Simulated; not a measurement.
# Ni2H4, PBE: a self-consistent calculation at fixed positions

Program: an electronic-structure code (development build), plane waves with its own PAW datasets. The cell is a known structure type with other elements put in, then strained and with its atoms displaced. It was generated, and needn't be a real material.

## Input

Lengths are in Å, energies in eV and positions fractional. Keys for the starting density, mixing and convergence are left out.

```yaml
crystal:
  lattice:
    - [-0.007788, 2.741368, 2.780055]
    - [2.751741, -0.018233, 2.7905]
    - [2.731757, 2.731829, 0.001751]
  atoms:
    - { symbol: Ni, position: [0.993916, 0.013898, 0.963896] }
    - { symbol: Ni, position: [0.277819, 0.242121, 0.208542] }
    - { symbol: H, position: [0.5842, 0.543401, 0.61307] }
    - { symbol: H, position: [0.065531, 0.661429, 0.636115] }
    - { symbol: H, position: [0.611684, 0.604237, 0.129302] }
    - { symbol: H, position: [0.61165, 0.05222, 0.616267] }
kpoints:
  mp_grid: { grid: [6, 6, 6], shift: [0.5, 0.5, 0.5] }
magnetization:
  spin_polarized: false
scf:
  occupations: { method: fermi_dirac }
  lower_state_search: "off"
hamiltonian:
  pseudopotentials: { kind: paw }
  xc: pbe
basis:
  ecutwfc: 420
```

## Result

- Free energy: -11737.9415 eV per cell, -1956.3236 eV per atom (its zero depends on the PAW datasets)
- Energy extrapolated to zero smearing: -11737.8829 eV per cell
- Valence electrons: 40
- k-points at the start of the run: 108
- Spin: not polarised

Electrons near each atom are the smooth valence density's integral over a sphere (radii in Å: Ni 1.38, H 0.66). The spheres may overlap, only waves up to 11 Å⁻¹ are summed, and the values aren't ionic charges.

| Atom | Electrons |
|---|---|
| Ni 1 | 17.56 |
| Ni 2 | 17.57 |
| H 3 | 0.50 |
| H 4 | 0.50 |
| H 5 | 0.50 |
| H 6 | 0.50 |

Long-wave Fourier components of the smooth valence density, as its integral over the cell times exp(-iG·r), in electrons:

| h k l | d, Å | Re | Im |
|---|---|---|---|
| 0 1 0 | 3.204 | 13.8 | -14.3 |
| 1 0 0 | 3.188 | 10.5 | -12.3 |
| 1 1 1 | 3.176 | 10.9 | 15.3 |
| 0 0 1 | 3.173 | 16.2 | -9.45 |
| 1 1 0 | 2.784 | 0.23 | 1.09 |
| 1 0 1 | 2.746 | -0.35 | 2.30 |
| 0 1 1 | 2.745 | 0.31 | -2.13 |
| 1 2 1 | 1.959 | 20.8 | 2.22 |
| 0 1 -1 | 1.958 | 19.8 | -5.41 |
| 2 1 1 | 1.952 | 20.4 | 1.67 |
| 1 -1 0 | 1.951 | 20.2 | -1.19 |
| 1 0 -1 | 1.951 | 19.4 | -6.36 |
| 1 1 2 | 1.932 | 18.8 | 7.82 |
| 1 2 0 | 1.680 | 9.25 | 8.19 |

This state isn't known to be the ground state.
